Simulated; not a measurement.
# Ti3Pd5, a composed functional: a self-consistent calculation at fixed positions

Program: an electronic-structure code (development build), plane waves with its own PAW datasets. The cell matches entry 1522190 of the Crystallography Open Database, at 1.007 times its volume per atom.

## Input

Lengths are in Å, energies in eV and positions fractional. Keys for the starting density, mixing and convergence are left out.

```yaml
crystal:
  lattice:
    - [3.27085, 0.0, 0.0]
    - [0.0, 3.27085, 0.0]
    - [0.0, 0.0, 11.463513]
  atoms:
    - { symbol: Ti, position: [0.5, 0.5, 0.125] }
    - { symbol: Ti, position: [0.5, 0.5, 0.875] }
    - { symbol: Pd, position: [0.0, 0.0, 0.25] }
    - { symbol: Pd, position: [0.0, 0.0, 0.75] }
    - { symbol: Pd, position: [0.0, 0.0, 0.0] }
    - { symbol: Pd, position: [0.5, 0.5, 0.375] }
    - { symbol: Pd, position: [0.5, 0.5, 0.625] }
    - { symbol: Ti, position: [0.0, 0.0, 0.5] }
kpoints:
  mp_grid: { grid: [4, 4, 1], shift: [0, 0, 0] }
magnetization:
  spin_polarized: false
scf:
  occupations: { method: cold, width: 0.0807 }
hamiltonian:
  pseudopotentials: { kind: paw }
  xc:
    exchange: hjs_pbesol
    correlation: pbesol
    exx: { coeff: 0.233, omega: 0.19 }
basis:
  ecutwfc: 420
```

## Result

The hybrid ran on the mesh above. Its free energy and density were then corrected to a 6×6×2 mesh, by adding the change that a PBEsol run showed between the two meshes.

- Free energy: -42074.9323 eV per cell, -5259.3665 eV per atom (its zero depends on the PAW datasets)
- Valence electrons: 126
- k-points at the start of the run: 6
- Spin: not polarised

Electrons near each atom are the smooth valence density's integral over a sphere (radii in Å: Ti 1.40, Pd 1.40). The spheres may overlap, only waves up to 11 Å⁻¹ are summed, and the values aren't ionic charges.

| Atom | Electrons |
|---|---|
| Ti 1 | 10.82 |
| Ti 2 | 10.82 |
| Pd 3 | 17.49 |
| Pd 4 | 17.49 |
| Pd 5 | 17.57 |
| Pd 6 | 17.49 |
| Pd 7 | 17.49 |
| Ti 8 | 10.79 |

Long-wave Fourier components of the smooth valence density, as its integral over the cell times exp(-iG·r), in electrons:

| h k l | d, Å | Re | Im |
|---|---|---|---|
| 0 0 1 | 11.463 | -2.49 | 0.00 |
| 0 0 2 | 5.732 | -5.74 | 0.00 |
| 0 0 3 | 3.821 | 12.3 | 0.00 |
| 0 1 0 | 3.271 | 4.74 | 0.00 |
| 1 0 0 | 3.271 | 4.74 | 0.00 |
| 0 1 1 | 3.145 | 11.3 | 0.00 |
| 0 1 -1 | 3.145 | 11.3 | 0.00 |
| 1 0 1 | 3.145 | 11.3 | 0.00 |
| 1 0 -1 | 3.145 | 11.3 | 0.00 |
| 0 0 4 | 2.866 | 4.35 | 0.00 |
| 0 1 2 | 2.841 | -4.34 | 0.00 |
| 0 1 -2 | 2.841 | -4.34 | 0.00 |
| 1 0 2 | 2.841 | -4.34 | 0.00 |
| 1 0 -2 | 2.841 | -4.34 | 0.00 |

This state isn't known to be the ground state.
